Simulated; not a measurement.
# K2Cl6I, r2SCAN: a self-consistent calculation at fixed positions

Program: an electronic-structure code (development build), plane waves with its own PAW datasets. The cell is disordered. It was generated, and needn't be a real material.

## Input

Lengths are in Å, energies in eV and positions fractional. Keys for the starting density, mixing and convergence are left out.

```yaml
crystal:
  lattice:
    - [7.641418, -0.871545, -0.288866]
    - [0.050945, 6.133965, -0.280831]
    - [-0.027147, 0.600751, 6.372845]
  atoms:
    - { symbol: K, position: [0.891096, 0.855148, 0.680688] }
    - { symbol: K, position: [0.319653, 0.712018, 0.047374] }
    - { symbol: Cl, position: [0.46612, 0.641394, 0.556631] }
    - { symbol: Cl, position: [0.510824, 0.098593, 0.529361] }
    - { symbol: Cl, position: [0.104365, 0.378505, 0.672569] }
    - { symbol: Cl, position: [0.986827, 0.059931, 0.178312] }
    - { symbol: Cl, position: [0.505664, 0.23173, 0.114203] }
    - { symbol: Cl, position: [0.737473, 0.324999, 0.805228] }
    - { symbol: I, position: [0.817454, 0.558234, 0.199096] }
kpoints:
  mp_grid: { grid: [3, 3, 3], shift: [0.5, 0.5, 0.5] }
magnetization:
  spin_polarized: false
scf:
  occupations: { method: gaussian, width: 0.0283 }
  lower_state_search: "off"
hamiltonian:
  pseudopotentials: { kind: paw }
  xc: r2scan
basis:
  ecutwfc: 500
```

## Result

- Free energy: -17119.4465 eV per cell, -1902.1607 eV per atom (its zero depends on the PAW datasets)
- Energy extrapolated to zero smearing: -17119.4428 eV per cell
- Valence electrons: 77
- k-points at the start of the run: 14
- Spin: not polarised

Electrons near each atom are the smooth valence density's integral over a sphere (radii in Å: K 1.40, Cl 1.28, I 1.40). The spheres may overlap, only waves up to 11 Å⁻¹ are summed, and the values aren't ionic charges.

| Atom | Electrons |
|---|---|
| K 1 | 7.78 |
| K 2 | 7.77 |
| Cl 3 | 6.03 |
| Cl 4 | 5.94 |
| Cl 5 | 6.03 |
| Cl 6 | 6.04 |
| Cl 7 | 6.01 |
| Cl 8 | 5.96 |
| I 9 | 14.85 |

Long-wave Fourier components of the smooth valence density, as its integral over the cell times exp(-iG·r), in electrons:

| h k l | d, Å | Re | Im |
|---|---|---|---|
| 1 0 0 | 7.647 | 1.26 | 14.1 |
| 0 0 1 | 6.386 | 3.41 | -4.67 |
| 0 1 0 | 6.102 | -10.6 | 1.92 |
| 1 -1 0 | 5.023 | -2.77 | -8.98 |
| 1 0 -1 | 5.021 | -1.64 | 1.03 |
| 1 0 1 | 4.791 | 7.87 | 0.19 |
| 1 1 0 | 4.551 | 1.12 | -2.88 |
| 0 1 1 | 4.510 | -1.34 | 4.98 |
| 0 1 -1 | 4.320 | -7.49 | -4.92 |
| 1 -1 -1 | 4.083 | 8.37 | -6.61 |
| 1 -1 1 | 3.826 | -17.9 | -6.66 |
| 2 0 0 | 3.823 | 3.83 | 16.0 |
| 1 1 1 | 3.713 | -1.29 | -0.92 |
| 1 1 -1 | 3.700 | 17.4 | -6.67 |

This state isn't known to be the ground state.
